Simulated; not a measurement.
# Ce2MnN3, PBE: a self-consistent calculation at fixed positions

Program: an electronic-structure code (development build), plane waves with its own PAW datasets. The cell is disordered. It was generated, and needn't be a real material.

## Input

Lengths are in Å, energies in eV and positions fractional. Keys for the starting density, mixing and convergence are left out.

```yaml
crystal:
  lattice:
    - [4.103796, 0.253272, 0.793568]
    - [-0.159831, 4.742392, -0.256854]
    - [-2.794415, 0.119976, 3.690261]
  atoms:
    - { symbol: Ce, position: [0.456035, 0.967121, 0.668919] }
    - { symbol: Ce, position: [0.145391, 0.614385, 0.047385] }
    - { symbol: Mn, position: [0.829521, 0.465865, 0.422961] }
    - { symbol: "N", position: [0.999331, 0.174185, 0.765972] }
    - { symbol: "N", position: [0.358431, 0.457419, 0.598333] }
    - { symbol: "N", position: [0.60165, 0.031842, 0.231387] }
kpoints:
  mp_grid: { grid: [5, 4, 4], shift: [0.5, 0.5, 0.5] }
magnetization:
  spin_polarized: false
scf:
  occupations: { method: fermi_dirac }
  lower_state_search: "off"
hamiltonian:
  pseudopotentials: { kind: paw }
  xc: pbe
basis:
  ecutwfc: 420
```

## Result

- Free energy: -18202.5619 eV per cell, -3033.7603 eV per atom (its zero depends on the PAW datasets)
- Energy extrapolated to zero smearing: -18202.4429 eV per cell
- Valence electrons: 54
- k-points at the start of the run: 40
- Spin: not polarised

Electrons near each atom are the smooth valence density's integral over a sphere (radii in Å: Ce 1.40, Mn 1.40, N 1.02). The spheres may overlap, only waves up to 11 Å⁻¹ are summed, and the values aren't ionic charges.

| Atom | Electrons |
|---|---|
| Ce 1 | 9.67 |
| Ce 2 | 9.67 |
| Mn 3 | 14.95 |
| N 4 | 4.80 |
| N 5 | 4.81 |
| N 6 | 4.61 |

Long-wave Fourier components of the smooth valence density, as its integral over the cell times exp(-iG·r), in electrons:

| h k l | d, Å | Re | Im |
|---|---|---|---|
| 0 1 0 | 4.751 | -8.61 | -1.75 |
| 0 0 1 | 4.160 | -9.95 | 0.90 |
| 1 0 0 | 3.762 | 1.62 | 2.83 |
| 1 0 -1 | 3.718 | -5.19 | -6.85 |
| 0 1 1 | 3.148 | 8.72 | 11.4 |
| 0 1 -1 | 3.112 | 4.69 | -1.52 |
| 1 1 0 | 2.979 | -6.03 | -4.94 |
| 1 1 -1 | 2.942 | 1.41 | 9.01 |
| 1 -1 0 | 2.920 | -14.2 | -0.80 |
| 1 -1 -1 | 2.914 | 7.22 | 0.00 |
| 0 2 0 | 2.376 | 14.2 | 0.12 |
| 1 0 1 | 2.328 | 6.64 | -7.30 |
| 1 0 -2 | 2.297 | 13.0 | -6.19 |
| 1 1 1 | 2.107 | 2.34 | 9.78 |

This state isn't known to be the ground state.
